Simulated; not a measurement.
# H8Cl2N4Zn, a composed functional: a self-consistent calculation at fixed positions

Program: an electronic-structure code (development build), plane waves with its own PAW datasets. The cell is strained, with displaced atoms. It was generated, and needn't be a real material.

## Input

Lengths are in Å, energies in eV and positions fractional. Keys for the starting density, mixing and convergence are left out.

```yaml
crystal:
  lattice:
    - [4.488368, 4.019157, -0.094083]
    - [4.30744, -3.813785, -0.019257]
    - [1.132061, 0.062856, -3.926252]
  atoms:
    - { symbol: H, position: [0.327366, 0.02015, 0.457078] }
    - { symbol: H, position: [0.01039, 0.678506, 0.543454] }
    - { symbol: H, position: [0.674326, 0.002925, 0.522948] }
    - { symbol: H, position: [0.985968, 0.333184, 0.47119] }
    - { symbol: Cl, position: [0.271404, 0.28623, 0.995834] }
    - { symbol: Cl, position: [0.704397, 0.716364, 0.012952] }
    - { symbol: "N", position: [0.231433, 0.848507, 0.618619] }
    - { symbol: "N", position: [0.156247, 0.755075, 0.362726] }
    - { symbol: "N", position: [0.762785, 0.13186, 0.380327] }
    - { symbol: "N", position: [0.852264, 0.240948, 0.602902] }
    - { symbol: H, position: [0.393474, 0.720666, 0.671595] }
    - { symbol: H, position: [0.258477, 0.625381, 0.3219] }
    - { symbol: H, position: [0.603981, 0.264737, 0.319333] }
    - { symbol: H, position: [0.737115, 0.382474, 0.643654] }
    - { symbol: Zn, position: [0.999878, 0.011334, 0.007659] }
kpoints:
  mp_grid: { grid: [3, 3, 5], shift: [0.5, 0.0, 0.5] }
magnetization:
  spin_polarized: false
scf:
  occupations: { method: fermi_dirac }
  lower_state_search: "off"
hamiltonian:
  pseudopotentials: { kind: paw }
  xc: { exchange: { pbe: 0.7, rpw86: 0.3 }, correlation: pbe }
basis:
  ecutwfc: 420
```

## Result

- Free energy: -7168.2117 eV per cell, -477.8808 eV per atom (its zero depends on the PAW datasets)
- Energy extrapolated to zero smearing: -7168.2117 eV per cell
- Valence electrons: 54
- k-points at the start of the run: 23
- Spin: not polarised

Electrons near each atom are the smooth valence density's integral over a sphere (radii in Å: H 0.66, Cl 1.28, N 1.02, Zn 1.40). The spheres may overlap, only waves up to 11 Å⁻¹ are summed, and the values aren't ionic charges.

| Atom | Electrons |
|---|---|
| H 1 | 0.71 |
| H 2 | 0.87 |
| H 3 | 1.06 |
| H 4 | 1.00 |
| Cl 5 | 6.26 |
| Cl 6 | 6.23 |
| N 7 | 5.22 |
| N 8 | 5.55 |
| N 9 | 5.46 |
| N 10 | 5.56 |
| H 11 | 0.71 |
| H 12 | 1.16 |
| H 13 | 0.70 |
| H 14 | 0.96 |
| Zn 15 | 11.55 |

Long-wave Fourier components of the smooth valence density, as its integral over the cell times exp(-iG·r), in electrons:

| h k l | d, Å | Re | Im |
|---|---|---|---|
| 1 0 0 | 5.846 | 13.8 | -0.28 |
| 0 1 0 | 5.622 | 13.5 | -0.41 |
| 1 1 0 | 4.208 | 15.0 | -0.77 |
| 1 -1 0 | 3.913 | 4.15 | 1.88 |
| 0 0 1 | 3.911 | 3.73 | -1.47 |
| 1 0 1 | 3.630 | 4.25 | -1.03 |
| 0 1 1 | 3.521 | 4.45 | -0.89 |
| 1 1 1 | 3.395 | -0.85 | -1.61 |
| 0 1 -1 | 2.970 | 2.62 | 0.45 |
| 1 0 -1 | 2.970 | 2.85 | -0.17 |
| 2 0 0 | 2.923 | -6.94 | -1.06 |
| 0 2 0 | 2.811 | -5.99 | -1.61 |
| 1 -1 1 | 2.792 | 23.0 | 0.53 |
| 1 -1 -1 | 2.741 | 22.0 | 0.69 |

This state isn't known to be the ground state.
